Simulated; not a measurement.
# Se4Al2CdH4PtNa2, LDA: a self-consistent calculation at fixed positions

Program: an electronic-structure code (development build), plane waves with its own PAW datasets. The cell is a stack of two films. It was generated, and needn't be a real material.

## Input

Lengths are in Å, energies in eV and positions fractional. Keys for the starting density, mixing and convergence are left out.

```yaml
crystal:
  lattice:
    - [5.688141, -0.011263, 0.005751]
    - [0.011263, -5.543003, -0.01232]
    - [0.009938, 0.021289, 9.348492]
  atoms:
    - { symbol: Se, position: [0.002367, 0.153977, 0.055226] }
    - { symbol: Se, position: [0.013763, 0.608028, 0.396187] }
    - { symbol: Se, position: [0.43071, 0.595916, 0.056725] }
    - { symbol: Se, position: [0.477861, 0.128516, 0.386611] }
    - { symbol: Al, position: [0.253761, 0.87635, 0.536528] }
    - { symbol: Al, position: [0.211048, 0.349244, 0.227217] }
    - { symbol: Cd, position: [0.732671, 0.849307, 0.270068] }
    - { symbol: H, position: [0.475575, 0.155804, 0.900337] }
    - { symbol: H, position: [0.074375, 0.101598, 0.875173] }
    - { symbol: H, position: [0.055549, 0.678428, 0.911012] }
    - { symbol: H, position: [0.475923, 0.729828, 0.893166] }
    - { symbol: Pt, position: [0.270934, 0.955364, 0.890344] }
    - { symbol: Na, position: [0.270283, 0.412879, 0.732806] }
    - { symbol: Na, position: [0.750918, 0.924666, 0.738196] }
kpoints:
  mp_grid: { grid: [3, 3, 2], shift: [0.0, 0.0, 0.5] }
magnetization:
  spin_polarized: false
scf:
  occupations: { method: gaussian, width: 0.0196 }
  lower_state_search: "off"
hamiltonian:
  pseudopotentials: { kind: paw }
  xc: lda
basis:
  ecutwfc: 420
```

## Result

- Free energy: -45917.2349 eV per cell, -3279.8025 eV per atom (its zero depends on the PAW datasets)
- Energy extrapolated to zero smearing: -45917.2337 eV per cell
- Valence electrons: 130
- k-points at the start of the run: 9
- Spin: not polarised

Electrons near each atom are the smooth valence density's integral over a sphere (radii in Å: Se 1.40, Al 1.40, Cd 1.40, H 0.66, Pt 1.40, Na 1.40). The spheres may overlap, only waves up to 11 Å⁻¹ are summed, and the values aren't ionic charges.

| Atom | Electrons |
|---|---|
| Se 1 | 15.22 |
| Se 2 | 15.21 |
| Se 3 | 15.06 |
| Se 4 | 15.22 |
| Al 5 | 2.01 |
| Al 6 | 2.32 |
| Cd 7 | 18.86 |
| H 8 | 0.68 |
| H 9 | 0.95 |
| H 10 | 0.55 |
| H 11 | 0.68 |
| Pt 12 | 17.54 |
| Na 13 | 8.25 |
| Na 14 | 8.21 |

Long-wave Fourier components of the smooth valence density, as its integral over the cell times exp(-iG·r), in electrons:

| h k l | d, Å | Re | Im |
|---|---|---|---|
| 0 0 1 | 9.348 | 15.2 | -20.5 |
| 1 0 0 | 5.688 | -3.26 | -11.9 |
| 0 1 0 | 5.543 | 21.4 | 13.3 |
| 1 0 1 | 4.864 | 20.8 | -16.2 |
| 1 0 -1 | 4.855 | -21.9 | -15.1 |
| 0 1 -1 | 4.777 | -0.36 | -4.68 |
| 0 1 1 | 4.758 | 14.5 | 0.81 |
| 0 0 2 | 4.674 | -1.55 | 26.5 |
| 1 1 0 | 3.978 | -17.8 | 11.2 |
| 1 -1 0 | 3.962 | 9.65 | 13.7 |
| 1 1 -1 | 3.663 | 25.6 | -48.8 |
| 1 1 1 | 3.658 | 43.6 | -20.7 |
| 1 -1 1 | 3.654 | 23.4 | 20.0 |
| 1 -1 -1 | 3.642 | 17.4 | 22.2 |

This state isn't known to be the ground state.
